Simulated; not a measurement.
# PtCe, PBE0: a self-consistent calculation at fixed positions

Program: an electronic-structure code (development build), plane waves with its own PAW datasets. The cell is a known structure type with other elements put in, at an estimated volume. It was generated, and needn't be a real material.

## Input

Lengths are in Å, energies in eV and positions fractional. Keys for the starting density, mixing and convergence are left out.

```yaml
crystal:
  lattice:
    - [2.594027, 1.497659, 2.145828]
    - [-2.594027, 1.497659, 2.145828]
    - [0.0, -2.995329, 2.145828]
  atoms:
    - { symbol: Pt, position: [0.0, 0.0, 0.0] }
    - { symbol: Ce, position: [0.5, 0.5, 0.5] }
kpoints:
  mp_grid: { grid: [3, 3, 3], shift: [0, 0, 0] }
magnetization:
  spin_polarized: false
scf:
  occupations: { method: fermi_dirac }
hamiltonian:
  pseudopotentials: { kind: paw }
  xc: pbe0
basis:
  ecutwfc: 420
```

## Result

The hybrid ran on the mesh above. Its free energy and density were then corrected to a 5×5×5 mesh, by adding the change that a PBE run showed between the two meshes.

- Free energy: -19101.1022 eV per cell, -9550.5511 eV per atom (its zero depends on the PAW datasets)
- Valence electrons: 30
- Spin: not polarised

Electrons near each atom are the smooth valence density's integral over a sphere (radii in Å: Pt 1.40, Ce 1.40). The spheres may overlap, only waves up to 11 Å⁻¹ are summed, and the values aren't ionic charges.

| Atom | Electrons |
|---|---|
| Pt 1 | 16.93 |
| Ce 2 | 9.19 |

Long-wave Fourier components of the smooth valence density, as the integral over the cell of the density times exp(-iG·r), in electrons:

| h k l | d, Å | Re | Im |
|---|---|---|---|
| 0 0 1 | 3.684 | 6.84 | 0.00 |
| 0 1 0 | 3.684 | 6.86 | 0.00 |
| 1 0 0 | 3.684 | 6.84 | 0.00 |
| 0 1 1 | 2.617 | 12.8 | 0.00 |
| 1 1 0 | 2.617 | 12.8 | 0.00 |
| 1 0 1 | 2.617 | 12.8 | 0.00 |
| 0 1 -1 | 2.594 | 12.7 | 0.00 |
| 1 0 -1 | 2.594 | 12.7 | 0.00 |
| 1 -1 0 | 2.594 | 12.7 | 0.00 |
| 1 1 1 | 2.146 | 5.03 | 0.00 |
| 1 1 -1 | 2.121 | 4.94 | 0.00 |
| 1 -1 -1 | 2.121 | 4.94 | 0.00 |
| 1 -1 1 | 2.121 | 4.95 | 0.00 |
| 0 0 2 | 1.842 | 6.30 | 0.00 |

A later search on this cell and these settings reached a lower state, so the state above isn't the ground state. Spin polarisation was switched off, and a magnetic state may lie much lower.
